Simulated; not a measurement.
# Rb2MgP2O6, PBE: a self-consistent calculation at fixed positions

Program: an electronic-structure code (development build), plane waves with its own PAW datasets. The cell is a known structure type with other elements put in, at an estimated volume. It was generated, and needn't be a real material.

## Input

Lengths are in Å, energies in eV and positions fractional. Keys for the starting density, mixing and convergence are left out.

```yaml
crystal:
  lattice:
    - [5.731317, 0.0, 0.0]
    - [-2.865659, 4.963469, 0.0]
    - [-2.865659, 1.654486, 6.342105]
  atoms:
    - { symbol: Rb, position: [0.196, 0.804, 0.588] }
    - { symbol: Rb, position: [0.804, 0.196, 0.412] }
    - { symbol: Mg, position: [0.0, 0.0, 0.0] }
    - { symbol: P, position: [0.41, 0.59, 0.23] }
    - { symbol: P, position: [0.59, 0.41, 0.77] }
    - { symbol: O, position: [0.703, 0.682, 0.23] }
    - { symbol: O, position: [0.318, 0.791, 0.23] }
    - { symbol: O, position: [0.209, 0.297, 0.23] }
    - { symbol: O, position: [0.297, 0.318, 0.77] }
    - { symbol: O, position: [0.682, 0.209, 0.77] }
    - { symbol: O, position: [0.791, 0.703, 0.77] }
kpoints:
  mp_grid: { grid: [4, 4, 3], shift: [0.0, 0.0, 0.0] }
magnetization:
  spin_polarized: false
scf:
  occupations: { method: fermi_dirac }
  lower_state_search: "off"
hamiltonian:
  pseudopotentials: { kind: paw }
  xc: pbe
basis:
  ecutwfc: 420
```

## Result

- Free energy: -13379.2094 eV per cell, -1216.2918 eV per atom (its zero depends on the PAW datasets)
- Energy extrapolated to zero smearing: -13379.1896 eV per cell
- Valence electrons: 74
- k-points at the start of the run: 26
- Spin: not polarised

Electrons near each atom are the smooth valence density's integral over a sphere (radii in Å: Rb 1.40, Mg 1.40, P 1.39, O 0.95). The spheres may overlap, only waves up to 11 Å⁻¹ are summed, and the values aren't ionic charges.

| Atom | Electrons |
|---|---|
| Rb 1 | 7.50 |
| Rb 2 | 7.50 |
| Mg 3 | 8.67 |
| P 4 | 9.13 |
| P 5 | 9.13 |
| O 6 | 5.89 |
| O 7 | 5.89 |
| O 8 | 5.89 |
| O 9 | 5.89 |
| O 10 | 5.89 |
| O 11 | 5.89 |

Long-wave Fourier components of the smooth valence density, as its integral over the cell times exp(-iG·r), in electrons:

| h k l | d, Å | Re | Im |
|---|---|---|---|
| 0 0 1 | 6.342 | 1.59 | 0.00 |
| 1 -1 -1 | 4.803 | 2.24 | 0.00 |
| 1 0 0 | 4.803 | 2.23 | 0.00 |
| 0 1 0 | 4.803 | 2.23 | 0.00 |
| 1 0 -1 | 4.401 | 10.4 | 0.00 |
| 1 -1 0 | 4.401 | 10.4 | 0.00 |
| 0 1 1 | 4.401 | 10.4 | 0.00 |
| 1 -1 -2 | 3.434 | -2.33 | 0.00 |
| 0 1 -1 | 3.434 | -2.33 | 0.00 |
| 1 0 1 | 3.434 | -2.33 | 0.00 |
| 0 0 2 | 3.171 | -19.1 | 0.00 |
| 1 0 -2 | 3.020 | 24.3 | 0.00 |
| 0 1 2 | 3.020 | 24.3 | 0.00 |
| 1 -1 1 | 3.020 | 24.3 | 0.00 |

This state isn't known to be the ground state.
